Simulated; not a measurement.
# Ni2TbP2, PBE: a self-consistent calculation at fixed positions

Program: an electronic-structure code (development build), plane waves with its own PAW datasets. The cell is strained, with displaced atoms. It was generated, and needn't be a real material.

## Input

Lengths are in Å, energies in eV and positions fractional. Keys for the starting density, mixing and convergence are left out.

```yaml
crystal:
  lattice:
    - [0.017389, 3.927993, 0.004037]
    - [3.93907, 0.017389, 0.019912]
    - [1.954143, 1.967808, -4.714574]
  atoms:
    - { symbol: Ni, position: [0.776146, 0.224982, 0.526188], spin: 2.0 }
    - { symbol: Ni, position: [0.228778, 0.779295, 0.506403], spin: 2.0 }
    - { symbol: Tb, position: [0.034586, 0.01178, 0.01142], spin: 6.0 }
    - { symbol: P, position: [0.36654, 0.34613, 0.255991], spin: 0.0 }
    - { symbol: P, position: [0.635131, 0.619759, 0.742707], spin: 0.0 }
kpoints:
  mp_grid: { grid: [5, 5, 4], shift: [0.5, 0.5, 0.5] }
magnetization:
  spin_polarized: true
scf:
  occupations: { method: fermi_dirac }
hamiltonian:
  pseudopotentials: { kind: paw }
  xc: pbe
basis:
  ecutwfc: 420
```

## Result

- Free energy: -23139.2710 eV per cell, -4627.8542 eV per atom (its zero depends on the PAW datasets)
- Energy extrapolated to zero smearing: -23139.1639 eV per cell
- Valence electrons: 65
- k-points at the start of the run: 50
- Spin: collinear
- Total spin moment of the cell: about 5.8 μB

Electrons near each atom are the smooth valence density's integral over a sphere (radii in Å: Ni 1.38, Tb 1.40, P 1.39). The spheres may overlap, only waves up to 11 Å⁻¹ are summed, and the values aren't ionic charges. The spin moments are the program's own, from other spheres that don't overlap.

| Atom | Electrons | Spin moment, μB |
|---|---|---|
| Ni 1 | 18.21 | 0.01 |
| Ni 2 | 18.24 | 0.01 |
| Tb 3 | 16.84 | 5.80 |
| P 4 | 5.03 | -0.01 |
| P 5 | 5.07 | -0.01 |

Long-wave Fourier components of the smooth valence density, as the integral over the cell of the density times exp(-iG·r), in electrons:

| h k l | d, Å | Re | Im |
|---|---|---|---|
| 0 0 1 | 4.726 | -16.9 | 2.17 |
| 0 1 0 | 3.649 | 15.0 | -1.42 |
| 1 0 0 | 3.630 | 13.9 | -2.92 |
| 1 0 1 | 3.625 | 2.86 | -3.04 |
| 0 1 1 | 3.623 | 6.22 | -1.96 |
| 1 1 1 | 2.794 | -13.0 | -0.07 |
| 1 -1 0 | 2.769 | -11.3 | -1.84 |
| 0 1 -1 | 2.473 | 5.69 | -0.36 |
| 1 0 -1 | 2.460 | 9.04 | -1.61 |
| 1 0 2 | 2.455 | 16.9 | -4.84 |
| 0 1 2 | 2.448 | 11.9 | -2.15 |
| 1 1 0 | 2.414 | 32.9 | -3.46 |
| 1 1 2 | 2.396 | 31.8 | -9.48 |
| 1 -1 1 | 2.395 | 31.2 | -4.30 |

This state isn't known to be the ground state. An open f shell has many self-consistent states, and a run often ends in a higher one.
